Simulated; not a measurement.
# MnS6MoBa2, PBE with spin-orbit coupling: a self-consistent calculation at fixed positions

Program: an electronic-structure code (development build), plane waves with its own PAW datasets. The cell is a known structure type with other elements put in, at an estimated volume. It was generated, and needn't be a real material.

## Input

Lengths are in Å, energies in eV and positions fractional. Keys for the starting density, mixing and convergence are left out.

```yaml
crystal:
  lattice:
    - [0.0, 4.64828, 4.64828]
    - [4.64828, 0.0, 4.64828]
    - [4.64828, 4.64828, 0.0]
  atoms:
    - { symbol: Mn, position: [0.0, 0.0, 0.0] }
    - { symbol: S, position: [0.7357, 0.2643, 0.2643] }
    - { symbol: S, position: [0.2643, 0.7357, 0.2643] }
    - { symbol: S, position: [0.2643, 0.7357, 0.7357] }
    - { symbol: S, position: [0.7357, 0.2643, 0.7357] }
    - { symbol: S, position: [0.2643, 0.2643, 0.7357] }
    - { symbol: S, position: [0.7357, 0.7357, 0.2643] }
    - { symbol: Mo, position: [0.5, 0.5, 0.5] }
    - { symbol: Ba, position: [0.25, 0.25, 0.25] }
    - { symbol: Ba, position: [0.75, 0.75, 0.75] }
kpoints:
  mp_grid: { grid: [4, 4, 4], shift: [0.0, 0.0, 0.0] }
magnetization:
  noncollinear: true
  spin_orbit: true
scf:
  occupations: { method: gaussian, width: 0.0905 }
hamiltonian:
  pseudopotentials: { kind: paw_fr }
  xc: pbe
basis:
  ecutwfc: 420
```

## Result

- Free energy: -26184.3130 eV per cell, -2618.4313 eV per atom (its zero depends on the PAW datasets)
- Energy extrapolated to zero smearing: -26184.2911 eV per cell
- Valence electrons: 85
- k-points at the start of the run: 8
- Spin: spinor wavefunctions, with every site's spin moment under 0.01 μB

Electrons near each atom are the smooth valence density's integral over a sphere (radii in Å: Mn 1.40, S 1.32, Mo 1.40, Ba 1.40). The spheres may overlap, only waves up to 11 Å⁻¹ are summed, and the values aren't ionic charges.

| Atom | Electrons |
|---|---|
| Mn 1 | 14.37 |
| S 2 | 5.57 |
| S 3 | 5.57 |
| S 4 | 5.57 |
| S 5 | 5.57 |
| S 6 | 5.57 |
| S 7 | 5.57 |
| Mo 8 | 13.71 |
| Ba 9 | 7.36 |
| Ba 10 | 7.36 |

Long-wave Fourier components of the smooth valence density, as its integral over the cell times exp(-iG·r), in electrons:

| h k l | d, Å | Re | Im |
|---|---|---|---|
| 0 0 1 | 5.367 | -0.70 | 0.00 |
| 0 1 0 | 5.367 | -0.70 | 0.00 |
| 1 0 0 | 5.367 | -0.70 | 0.00 |
| 1 1 1 | 5.367 | -0.70 | 0.00 |
| 0 1 1 | 4.648 | 19.8 | 0.00 |
| 1 0 1 | 4.648 | 19.8 | 0.00 |
| 1 1 0 | 4.648 | 19.8 | 0.00 |
| 0 1 -1 | 3.287 | 21.2 | 0.00 |
| 1 0 -1 | 3.287 | 21.2 | 0.00 |
| 1 1 2 | 3.287 | 21.2 | 0.00 |
| 1 2 1 | 3.287 | 21.2 | 0.00 |
| 1 -1 0 | 3.287 | 21.2 | 0.00 |
| 2 1 1 | 3.287 | 21.2 | 0.00 |
| 0 1 2 | 2.803 | 3.22 | 0.00 |

A later search on this cell and these settings reached a state 128 meV per atom lower, so the state above isn't the ground state.
